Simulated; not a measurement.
# Rh2La2In4, PBE: a self-consistent calculation at fixed positions

Program: an electronic-structure code (development build), plane waves with its own PAW datasets. The cell is disordered. It was generated, and needn't be a real material.

## Input

Lengths are in Å, energies in eV and positions fractional. Keys for the starting density, mixing and convergence are left out.

```yaml
crystal:
  lattice:
    - [5.89397, -0.456568, -0.054046]
    - [0.71905, 5.807878, -0.693034]
    - [0.274313, 0.350549, 5.508781]
  atoms:
    - { symbol: Rh, position: [0.878426, 0.166732, 0.262055] }
    - { symbol: Rh, position: [0.618176, 0.554173, 0.313452] }
    - { symbol: La, position: [0.3853, 0.058324, 0.209037] }
    - { symbol: La, position: [0.075472, 0.295359, 0.755446] }
    - { symbol: In, position: [0.292827, 0.759203, 0.755738] }
    - { symbol: In, position: [0.036856, 0.687353, 0.199119] }
    - { symbol: In, position: [0.749793, 0.72543, 0.745231] }
    - { symbol: In, position: [0.584229, 0.158381, 0.70624] }
kpoints:
  mp_grid: { grid: [3, 3, 3], shift: [0.0, 0.0, 0.0] }
magnetization:
  spin_polarized: false
scf:
  occupations: { method: fermi_dirac }
  lower_state_search: "off"
hamiltonian:
  pseudopotentials: { kind: paw }
  xc: pbe
basis:
  ecutwfc: 420
```

## Result

- Free energy: -47697.1661 eV per cell, -5962.1458 eV per atom (its zero depends on the PAW datasets)
- Energy extrapolated to zero smearing: -47697.0631 eV per cell
- Valence electrons: 108
- k-points at the start of the run: 14
- Spin: not polarised

Electrons near each atom are the smooth valence density's integral over a sphere (radii in Å: Rh 1.40, La 1.40, In 1.40). The spheres may overlap, only waves up to 11 Å⁻¹ are summed, and the values aren't ionic charges.

| Atom | Electrons |
|---|---|
| Rh 1 | 16.13 |
| Rh 2 | 16.06 |
| La 3 | 8.34 |
| La 4 | 8.35 |
| In 5 | 11.63 |
| In 6 | 11.52 |
| In 7 | 11.59 |
| In 8 | 11.68 |

Long-wave Fourier components of the smooth valence density, as its integral over the cell times exp(-iG·r), in electrons:

| h k l | d, Å | Re | Im |
|---|---|---|---|
| 1 0 0 | 5.901 | -0.80 | 14.9 |
| 0 1 0 | 5.879 | -0.60 | 4.10 |
| 0 0 1 | 5.516 | -4.04 | -6.33 |
| 1 1 0 | 4.270 | 6.50 | -7.90 |
| 0 1 -1 | 4.128 | 9.67 | -1.72 |
| 1 0 1 | 4.108 | 16.3 | -17.7 |
| 1 -1 0 | 4.068 | -6.57 | -3.16 |
| 1 0 -1 | 3.956 | -2.14 | 2.09 |
| 0 1 1 | 3.925 | -3.14 | 8.43 |
| 1 1 -1 | 3.392 | 3.23 | 18.8 |
| 1 -1 1 | 3.373 | -9.55 | -7.62 |
| 1 1 1 | 3.361 | -11.3 | -10.7 |
| 1 -1 -1 | 3.183 | -0.12 | 5.55 |
| 2 0 0 | 2.951 | 0.62 | -5.24 |

This state isn't known to be the ground state.
